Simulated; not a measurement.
# La2Co2O3Te2, r2SCAN: a self-consistent calculation at fixed positions

Program: an electronic-structure code (development build), plane waves with its own PAW datasets. The cell is a known structure type with other elements put in, then strained and with its atoms displaced. It was generated, and needn't be a real material.

## Input

Lengths are in Å, energies in eV and positions fractional. Keys for the starting density, mixing and convergence are left out.

```yaml
crystal:
  lattice:
    - [-0.080561, 4.13801, -0.075049]
    - [4.125193, -0.080561, 0.024156]
    - [1.967638, 2.198602, -9.666914]
  atoms:
    - { symbol: La, position: [0.679194, 0.682699, 0.635354] }
    - { symbol: La, position: [0.325768, 0.316703, 0.362717] }
    - { symbol: Co, position: [0.97095, 0.487177, 0.009773] }
    - { symbol: Co, position: [0.505057, 0.000215, 0.999922] }
    - { symbol: O, position: [0.257846, 0.749724, 0.506289] }
    - { symbol: O, position: [0.741941, 0.247925, 0.500807] }
    - { symbol: O, position: [0.511641, 0.482555, 0.002699] }
    - { symbol: Te, position: [0.097058, 0.097785, 0.805038] }
    - { symbol: Te, position: [0.929765, 0.907912, 0.179138] }
kpoints:
  mp_grid: { grid: [5, 5, 2], shift: [0.0, 0.0, 0.0] }
magnetization:
  spin_polarized: false
scf:
  occupations: { method: methfessel_paxton, width: 0.0193 }
  lower_state_search: "off"
hamiltonian:
  pseudopotentials: { kind: paw }
  xc: r2scan
basis:
  ecutwfc: 500
```

## Result

- Free energy: -38496.0748 eV per cell, -4277.3416 eV per atom (its zero depends on the PAW datasets)
- Energy extrapolated to zero smearing: -38496.0748 eV per cell
- Valence electrons: 106
- k-points at the start of the run: 26
- Spin: not polarised

Electrons near each atom are the smooth valence density's integral over a sphere (radii in Å: La 1.40, Co 1.39, O 0.95, Te 1.40). The spheres may overlap, only waves up to 11 Å⁻¹ are summed, and the values aren't ionic charges.

| Atom | Electrons |
|---|---|
| La 1 | 8.21 |
| La 2 | 8.15 |
| Co 3 | 16.65 |
| Co 4 | 16.59 |
| O 5 | 5.69 |
| O 6 | 5.68 |
| O 7 | 5.65 |
| Te 8 | 14.23 |
| Te 9 | 14.30 |

Long-wave Fourier components of the smooth valence density, as its integral over the cell times exp(-iG·r), in electrons:

| h k l | d, Å | Re | Im |
|---|---|---|---|
| 0 0 1 | 9.636 | 25.7 | -0.30 |
| 0 0 2 | 4.818 | 26.4 | -4.32 |
| 1 0 1 | 4.072 | 9.48 | 2.01 |
| 0 1 0 | 4.040 | 9.40 | -2.07 |
| 0 1 1 | 4.023 | 9.09 | -0.20 |
| 1 0 0 | 4.013 | 8.86 | 1.81 |
| 1 0 2 | 3.534 | -1.45 | 1.68 |
| 0 1 -1 | 3.486 | 0.80 | -2.32 |
| 0 1 2 | 3.453 | 1.26 | 0.02 |
| 1 0 -1 | 3.421 | 1.84 | 4.09 |
| 0 0 3 | 3.212 | 9.97 | -4.64 |
| 1 -1 0 | 2.977 | -3.28 | -3.03 |
| 1 -1 1 | 2.872 | -10.8 | -1.29 |
| 1 0 3 | 2.870 | -27.6 | -0.35 |

This state isn't known to be the ground state.
